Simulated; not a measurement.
# Rh4Te8, a composed functional: a self-consistent calculation at fixed positions

Program: an electronic-structure code (development build), plane waves with its own PAW datasets. The cell is a known structure type with other elements put in, then strained and with its atoms displaced. It was generated, and needn't be a real material.

## Input

Lengths are in Å, energies in eV and positions fractional. Keys for the starting density, mixing and convergence are left out.

```yaml
crystal:
  lattice:
    - [6.648768, -0.009806, -0.140865]
    - [-0.009806, 6.711724, -0.072791]
    - [-0.140865, -0.072791, 6.48444]
  atoms:
    - { symbol: Rh, position: [0.98288, 0.963524, 0.957147] }
    - { symbol: Rh, position: [0.462214, 0.034779, 0.539707] }
    - { symbol: Rh, position: [0.53104, 0.448219, 0.979908] }
    - { symbol: Rh, position: [0.982753, 0.495284, 0.484889] }
    - { symbol: Te, position: [0.34759, 0.389706, 0.339342] }
    - { symbol: Te, position: [0.149916, 0.621326, 0.890337] }
    - { symbol: Te, position: [0.926491, 0.159969, 0.631687] }
    - { symbol: Te, position: [0.603308, 0.866435, 0.176036] }
    - { symbol: Te, position: [0.648847, 0.655137, 0.630772] }
    - { symbol: Te, position: [0.855345, 0.343368, 0.157723] }
    - { symbol: Te, position: [0.116042, 0.870969, 0.36441] }
    - { symbol: Te, position: [0.349665, 0.105982, 0.901753] }
kpoints:
  mp_grid: { grid: [3, 3, 3], shift: [0.0, 0.0, 0.0] }
magnetization:
  spin_polarized: false
scf:
  occupations: { method: fermi_dirac }
  lower_state_search: "off"
hamiltonian:
  pseudopotentials: { kind: paw }
  xc: { exchange: pbe, correlation: vwn5 }
basis:
  ecutwfc: 420
```

## Result

- Free energy: -82133.7766 eV per cell, -6844.4814 eV per atom (its zero depends on the PAW datasets)
- Energy extrapolated to zero smearing: -82133.6403 eV per cell
- Valence electrons: 196
- k-points at the start of the run: 14
- Spin: not polarised

Electrons near each atom are the smooth valence density's integral over a sphere (radii in Å: Rh 1.40, Te 1.40). The spheres may overlap, only waves up to 11 Å⁻¹ are summed, and the values aren't ionic charges.

| Atom | Electrons |
|---|---|
| Rh 1 | 16.32 |
| Rh 2 | 16.20 |
| Rh 3 | 16.31 |
| Rh 4 | 16.49 |
| Te 5 | 14.10 |
| Te 6 | 14.11 |
| Te 7 | 14.22 |
| Te 8 | 14.07 |
| Te 9 | 14.06 |
| Te 10 | 14.23 |
| Te 11 | 14.10 |
| Te 12 | 14.22 |

Long-wave Fourier components of the smooth valence density, as its integral over the cell times exp(-iG·r), in electrons:

| h k l | d, Å | Re | Im |
|---|---|---|---|
| 0 1 0 | 6.710 | 1.04 | -4.44 |
| 1 0 0 | 6.644 | 4.59 | -3.74 |
| 0 0 1 | 6.479 | 0.35 | -0.69 |
| 1 0 -1 | 4.741 | -7.34 | -3.23 |
| 1 -1 0 | 4.730 | 0.45 | -9.08 |
| 0 1 -1 | 4.713 | 2.09 | -7.13 |
| 1 1 0 | 4.713 | -1.43 | -5.77 |
| 0 1 1 | 4.610 | 0.57 | 5.53 |
| 1 0 1 | 4.542 | -4.98 | 0.97 |
| 1 1 -1 | 3.897 | 23.0 | 10.5 |
| 1 -1 -1 | 3.848 | 13.7 | -11.7 |
| 1 -1 1 | 3.793 | 21.5 | 0.68 |
| 1 1 1 | 3.730 | 31.6 | 12.5 |
| 0 2 0 | 3.355 | 33.2 | 8.98 |

This state isn't known to be the ground state.
